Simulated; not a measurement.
# Se8Cu4La4, r2SCAN: a self-consistent calculation at fixed positions

Program: an electronic-structure code (development build), plane waves with its own PAW datasets. The cell is a known structure type with other elements put in, at an estimated volume. It was generated, and needn't be a real material.

## Input

Lengths are in Å, energies in eV and positions fractional. Keys for the starting density, mixing and convergence are left out.

```yaml
crystal:
  lattice:
    - [6.71716321, 0.0, 0.0]
    - [0.0, 7.45565281, 0.0]
    - [-0.91341435, 0.0, 7.05794483]
  atoms:
    - { symbol: Se, position: [0.0969, 0.3898, 0.2794] }
    - { symbol: Se, position: [0.9031, 0.8898, 0.2206] }
    - { symbol: Se, position: [0.9031, 0.6102, 0.7206] }
    - { symbol: Se, position: [0.0969, 0.1102, 0.7794] }
    - { symbol: Se, position: [0.5819, 0.2743, 0.9996] }
    - { symbol: Se, position: [0.4181, 0.7743, 0.5004] }
    - { symbol: Se, position: [0.4181, 0.7257, 0.0004] }
    - { symbol: Se, position: [0.5819, 0.2257, 0.4996] }
    - { symbol: Cu, position: [0.0733, 0.6615, 0.0512] }
    - { symbol: Cu, position: [0.9267, 0.1615, 0.4488] }
    - { symbol: Cu, position: [0.9267, 0.3385, 0.9488] }
    - { symbol: Cu, position: [0.0733, 0.8385, 0.5512] }
    - { symbol: La, position: [0.30732, 0.04872, 0.19902] }
    - { symbol: La, position: [0.69268, 0.54872, 0.30098] }
    - { symbol: La, position: [0.69268, 0.95128, 0.80098] }
    - { symbol: La, position: [0.30732, 0.45128, 0.69902] }
kpoints:
  mp_grid: { grid: [3, 3, 3], shift: [0.0, 0.5, 0.0] }
magnetization:
  spin_polarized: false
scf:
  occupations: { method: fermi_dirac }
  lower_state_search: "off"
hamiltonian:
  pseudopotentials: { kind: paw }
  xc: r2scan
basis:
  ecutwfc: 500
```

## Result

- Free energy: -95433.0511 eV per cell, -5964.5657 eV per atom (its zero depends on the PAW datasets)
- Energy extrapolated to zero smearing: -95433.0510 eV per cell
- Valence electrons: 248
- k-points at the start of the run: 10
- Spin: not polarised

Electrons near each atom are the smooth valence density's integral over a sphere (radii in Å: Se 1.40, Cu 1.40, La 1.40). The spheres may overlap, only waves up to 11 Å⁻¹ are summed, and the values aren't ionic charges.

| Atom | Electrons |
|---|---|
| Se 1 | 15.24 |
| Se 2 | 15.24 |
| Se 3 | 15.24 |
| Se 4 | 15.24 |
| Se 5 | 15.27 |
| Se 6 | 15.27 |
| Se 7 | 15.27 |
| Se 8 | 15.27 |
| Cu 9 | 18.58 |
| Cu 10 | 18.58 |
| Cu 11 | 18.58 |
| Cu 12 | 18.58 |
| La 13 | 8.19 |
| La 14 | 8.19 |
| La 15 | 8.19 |
| La 16 | 8.19 |

Long-wave Fourier components of the smooth valence density, as its integral over the cell times exp(-iG·r), in electrons:

| h k l | d, Å | Re | Im |
|---|---|---|---|
| 1 0 0 | 6.662 | 48.8 | 0.00 |
| 0 1 1 | 5.126 | -26.1 | 0.00 |
| 0 1 -1 | 5.126 | -26.1 | 0.00 |
| 1 1 0 | 4.968 | 24.5 | 0.00 |
| 1 -1 0 | 4.968 | -24.5 | 0.00 |
| 1 1 -1 | 4.259 | -25.4 | 0.00 |
| 1 -1 -1 | 4.259 | -25.4 | 0.00 |
| 1 1 1 | 3.891 | -11.4 | 0.00 |
| 1 -1 1 | 3.891 | -11.4 | 0.00 |
| 0 2 0 | 3.728 | -48.5 | 0.00 |
| 0 0 2 | 3.529 | 36.7 | 0.00 |
| 2 0 0 | 3.331 | 63.1 | 0.00 |
| 1 0 -2 | 3.299 | -10.3 | 0.00 |
| 0 2 1 | 3.296 | 17.5 | 0.00 |

This state isn't known to be the ground state.
